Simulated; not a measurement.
# Sb2Au2Ba2, a composed functional: a self-consistent calculation at fixed positions

Program: an electronic-structure code (development build), plane waves with its own PAW datasets. The cell is a known structure type with other elements put in, at an estimated volume. It was generated, and needn't be a real material.

## Input

Lengths are in Å, energies in eV and positions fractional. Keys for the starting density, mixing and convergence are left out.

```yaml
crystal:
  lattice:
    - [2.430811, 4.210288, 0.0]
    - [-2.430811, 4.210288, 0.0]
    - [0.0, 0.0, 9.194893]
  atoms:
    - { symbol: Sb, position: [0.3333, 0.3334, 0.75] }
    - { symbol: Sb, position: [0.6666, 0.6667, 0.25] }
    - { symbol: Au, position: [0.0, 0.0, 0.0] }
    - { symbol: Au, position: [0.0, 0.0, 0.5] }
    - { symbol: Ba, position: [0.3333, 0.3334, 0.25] }
    - { symbol: Ba, position: [0.6666, 0.6667, 0.75] }
kpoints:
  mp_grid: { grid: [4, 4, 2], shift: [0.0, 0.0, 0.5] }
magnetization:
  spin_polarized: false
scf:
  occupations: { method: fermi_dirac }
  lower_state_search: "off"
hamiltonian:
  pseudopotentials: { kind: paw }
  xc: { exchange: r2scan, correlation: pbe }
basis:
  ecutwfc: 500
```

## Result

- Free energy: -51245.6356 eV per cell, -8540.9393 eV per atom (its zero depends on the PAW datasets)
- Energy extrapolated to zero smearing: -51245.5788 eV per cell
- Valence electrons: 88
- k-points at the start of the run: 7
- Spin: not polarised

Electrons near each atom are the smooth valence density's integral over a sphere (radii in Å: Sb 1.40, Au 1.40, Ba 1.40). The spheres may overlap, only waves up to 11 Å⁻¹ are summed, and the values aren't ionic charges.

| Atom | Electrons |
|---|---|
| Sb 1 | 13.27 |
| Sb 2 | 13.27 |
| Au 3 | 17.68 |
| Au 4 | 17.68 |
| Ba 5 | 7.59 |
| Ba 6 | 7.59 |

Long-wave Fourier components of the smooth valence density, as its integral over the cell times exp(-iG·r), in electrons:

| h k l | d, Å | Re | Im |
|---|---|---|---|
| 0 0 2 | 4.597 | -4.83 | 0.00 |
| 0 1 0 | 4.210 | 12.9 | 0.01 |
| 1 0 0 | 4.210 | 12.9 | -0.01 |
| 1 1 0 | 4.210 | 12.9 | 0.00 |
| 0 1 1 | 3.828 | 9.90 | 0.00 |
| 0 1 -1 | 3.828 | -9.90 | 0.00 |
| 1 0 1 | 3.828 | 9.90 | 0.00 |
| 1 0 -1 | 3.828 | -9.90 | 0.00 |
| 1 1 1 | 3.828 | -9.90 | 0.00 |
| 1 1 -1 | 3.828 | 9.90 | 0.00 |
| 0 1 2 | 3.105 | 37.0 | 0.00 |
| 0 1 -2 | 3.105 | 37.0 | 0.00 |
| 1 0 2 | 3.105 | 37.0 | 0.00 |
| 1 0 -2 | 3.105 | 37.0 | 0.00 |

This state isn't known to be the ground state.
